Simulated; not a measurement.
# B2Se2Zr2Si, a composed functional: a self-consistent calculation at fixed positions

Program: an electronic-structure code (development build), plane waves with its own PAW datasets. The cell is a crystal's, with a point defect. It was generated, and needn't be a real material.

## Input

Lengths are in Å, energies in eV and positions fractional. Keys for the starting density, mixing and convergence are left out.

```yaml
crystal:
  lattice:
    - [3.662244, -0.022307, 0.027605]
    - [-0.022307, 3.696477, -0.041159]
    - [0.06368, -0.094947, 8.527233]
  atoms:
    - { symbol: B, position: [0.976248, 0.986609, 0.999351] }
    - { symbol: B, position: [0.514438, 0.502701, 0.999798] }
    - { symbol: Se, position: [0.488782, 0.996639, 0.624797] }
    - { symbol: Se, position: [0.990911, 0.497921, 0.372219] }
    - { symbol: Zr, position: [0.505507, 0.995711, 0.259411] }
    - { symbol: Zr, position: [0.005091, 0.495131, 0.742964] }
    - { symbol: Si, position: [0.509902, 0.041447, 0.919626] }
kpoints:
  mp_grid: { grid: [5, 5, 2], shift: [0.5, 0.5, 0.0] }
magnetization:
  spin_polarized: false
scf:
  occupations: { method: fermi_dirac, width: 0.0139 }
  lower_state_search: "off"
hamiltonian:
  pseudopotentials: { kind: paw }
  xc: { exchange: rpbe, correlation: lyp }
basis:
  ecutwfc: 420
```

## Result

- Free energy: -20282.2960 eV per cell, -2897.4709 eV per atom (its zero depends on the PAW datasets)
- Energy extrapolated to zero smearing: -20282.2946 eV per cell
- Valence electrons: 66
- k-points at the start of the run: 26
- Spin: not polarised

Electrons near each atom are the smooth valence density's integral over a sphere (radii in Å: B 1.15, Se 1.40, Zr 1.40, Si 1.40). The spheres may overlap, only waves up to 11 Å⁻¹ are summed, and the values aren't ionic charges.

| Atom | Electrons |
|---|---|
| B 1 | 2.83 |
| B 2 | 2.84 |
| Se 3 | 15.26 |
| Se 4 | 15.21 |
| Zr 5 | 9.93 |
| Zr 6 | 10.02 |
| Si 7 | 4.44 |

Long-wave Fourier components of the smooth valence density, as its integral over the cell times exp(-iG·r), in electrons:

| h k l | d, Å | Re | Im |
|---|---|---|---|
| 0 0 1 | 8.525 | -13.8 | 1.43 |
| 0 0 2 | 4.263 | -11.2 | 2.06 |
| 0 1 0 | 3.696 | 1.59 | -0.25 |
| 1 0 0 | 3.662 | -1.63 | 0.42 |
| 0 1 -1 | 3.418 | 0.74 | -4.29 |
| 1 0 1 | 3.383 | 0.39 | -3.41 |
| 0 1 1 | 3.364 | 1.31 | 3.77 |
| 1 0 -1 | 3.347 | -2.54 | 4.65 |
| 0 0 3 | 2.842 | 19.5 | 1.40 |
| 0 1 -2 | 2.823 | 0.38 | 19.1 |
| 1 0 2 | 2.798 | -2.40 | 19.3 |
| 0 1 2 | 2.762 | 1.41 | -18.9 |
| 1 0 -2 | 2.757 | 0.52 | -18.5 |
| 1 -1 0 | 2.617 | -28.1 | -0.43 |

This state isn't known to be the ground state.
